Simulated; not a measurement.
# O4Rh2, PBE: a self-consistent calculation at fixed positions

Program: an electronic-structure code (development build), plane waves with its own PAW datasets. The cell matches entry 1538934 of the Crystallography Open Database, at 1.038 times its volume per atom.

## Input

Lengths are in Å, energies in eV and positions fractional. Keys for the starting density, mixing and convergence are left out.

```yaml
crystal:
  lattice:
    - [4.545104, 0.0, 0.0]
    - [0.0, 4.545104, 0.0]
    - [0.0, 0.0, 3.128619]
  atoms:
    - { symbol: O, position: [0.307, 0.307, 0.0] }
    - { symbol: O, position: [0.193, 0.807, 0.5] }
    - { symbol: O, position: [0.693, 0.693, 0.0] }
    - { symbol: O, position: [0.807, 0.193, 0.5] }
    - { symbol: Rh, position: [0.0, 0.0, 0.0] }
    - { symbol: Rh, position: [0.5, 0.5, 0.5] }
kpoints:
  mp_grid: { grid: [4, 4, 6], shift: [0.5, 0.5, 0.0] }
magnetization:
  spin_polarized: false
scf:
  occupations: { method: fermi_dirac }
  lower_state_search: "off"
hamiltonian:
  pseudopotentials: { kind: paw }
  xc: pbe
basis:
  ecutwfc: 420
```

## Result

- Free energy: -15070.4913 eV per cell, -2511.7485 eV per atom (its zero depends on the PAW datasets)
- Energy extrapolated to zero smearing: -15070.4224 eV per cell
- Valence electrons: 58
- k-points at the start of the run: 12
- Spin: not polarised

Electrons near each atom are the smooth valence density's integral over a sphere (radii in Å: O 0.95, Rh 1.40). The spheres may overlap, only waves up to 11 Å⁻¹ are summed, and the values aren't ionic charges.

| Atom | Electrons |
|---|---|
| O 1 | 5.67 |
| O 2 | 5.67 |
| O 3 | 5.67 |
| O 4 | 5.67 |
| Rh 5 | 16.80 |
| Rh 6 | 16.80 |

Long-wave Fourier components of the smooth valence density, as its integral over the cell times exp(-iG·r), in electrons:

| h k l | d, Å | Re | Im |
|---|---|---|---|
| 1 1 0 | 3.214 | 24.3 | 0.00 |
| 1 -1 0 | 3.214 | 24.3 | 0.00 |
| 0 1 1 | 2.577 | 12.8 | 0.00 |
| 0 1 -1 | 2.577 | 12.8 | 0.00 |
| 1 0 1 | 2.577 | 12.8 | 0.00 |
| 1 0 -1 | 2.577 | 12.8 | 0.00 |
| 0 2 0 | 2.273 | 5.47 | 0.00 |
| 2 0 0 | 2.273 | 5.47 | 0.00 |
| 1 1 1 | 2.242 | -12.0 | 0.00 |
| 1 1 -1 | 2.242 | -12.0 | 0.00 |
| 1 -1 1 | 2.242 | 12.0 | 0.00 |
| 1 -1 -1 | 2.242 | 12.0 | 0.00 |
| 1 2 0 | 2.033 | 7.54 | 0.00 |
| 1 -2 0 | 2.033 | -7.54 | 0.00 |

This state isn't known to be the ground state.
